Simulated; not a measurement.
# Te3CsSn, PBE with spin-orbit coupling: a self-consistent calculation at fixed positions

Program: an electronic-structure code (development build), plane waves with its own PAW datasets. The cell is a known structure type with other elements put in, then strained and with its atoms displaced. It was generated, and needn't be a real material.

## Input

Lengths are in Å, energies in eV and positions fractional. Keys for the starting density, mixing and convergence are left out.

```yaml
crystal:
  lattice:
    - [3.972383, 2.286167, 3.378757]
    - [-3.931442, 2.259967, 3.348252]
    - [-0.002219, -4.546342, 3.36364]
  atoms:
    - { symbol: Te, position: [0.529875, 0.015274, 0.480868] }
    - { symbol: Te, position: [0.486, 0.57039, 0.962455] }
    - { symbol: Te, position: [0.974854, 0.539806, 0.50031] }
    - { symbol: Cs, position: [0.018408, 0.026555, 0.971482] }
    - { symbol: Sn, position: [0.546018, 0.494213, 0.515203] }
kpoints:
  mp_grid: { grid: [3, 3, 3], shift: [0.0, 0.0, 0.0] }
magnetization:
  noncollinear: true
  spin_orbit: true
scf:
  occupations: { method: cold, width: 0.037 }
hamiltonian:
  pseudopotentials: { kind: paw_fr }
  xc: pbe
basis:
  ecutwfc: 420
```

## Result

- Free energy: -32649.4621 eV per cell, -6529.8924 eV per atom (its zero depends on the PAW datasets)
- Energy extrapolated to zero smearing: -32649.4624 eV per cell
- Valence electrons: 71
- k-points at the start of the run: 14
- Spin: spinor wavefunctions, with every site's spin moment under 0.01 μB

Electrons near each atom are the smooth valence density's integral over a sphere (radii in Å: Te 1.40, Cs 1.40, Sn 1.40). The spheres may overlap, only waves up to 11 Å⁻¹ are summed, and the values aren't ionic charges.

| Atom | Electrons |
|---|---|
| Te 1 | 14.12 |
| Te 2 | 14.14 |
| Te 3 | 14.21 |
| Cs 4 | 6.69 |
| Sn 5 | 12.49 |

Long-wave Fourier components of the smooth valence density, as its integral over the cell times exp(-iG·r), in electrons:

| h k l | d, Å | Re | Im |
|---|---|---|---|
| 1 0 0 | 5.690 | -18.2 | 6.07 |
| 0 0 1 | 5.650 | -19.1 | 3.82 |
| 0 1 0 | 5.632 | -17.2 | 6.35 |
| 1 0 1 | 4.069 | 3.03 | -9.82 |
| 1 1 0 | 4.056 | 2.32 | -3.51 |
| 0 1 1 | 4.051 | 2.90 | -1.31 |
| 1 0 -1 | 3.952 | 2.26 | -6.86 |
| 1 -1 0 | 3.952 | 1.79 | -0.66 |
| 0 1 -1 | 3.929 | 5.00 | 6.63 |
| 1 1 1 | 3.364 | 26.0 | -1.19 |
| 1 -1 -1 | 3.240 | 23.5 | 6.35 |
| 1 -1 1 | 3.236 | 21.8 | 15.5 |
| 1 1 -1 | 3.230 | 22.0 | -10.6 |
| 2 0 0 | 2.845 | 34.6 | -3.74 |

This state isn't known to be the ground state.
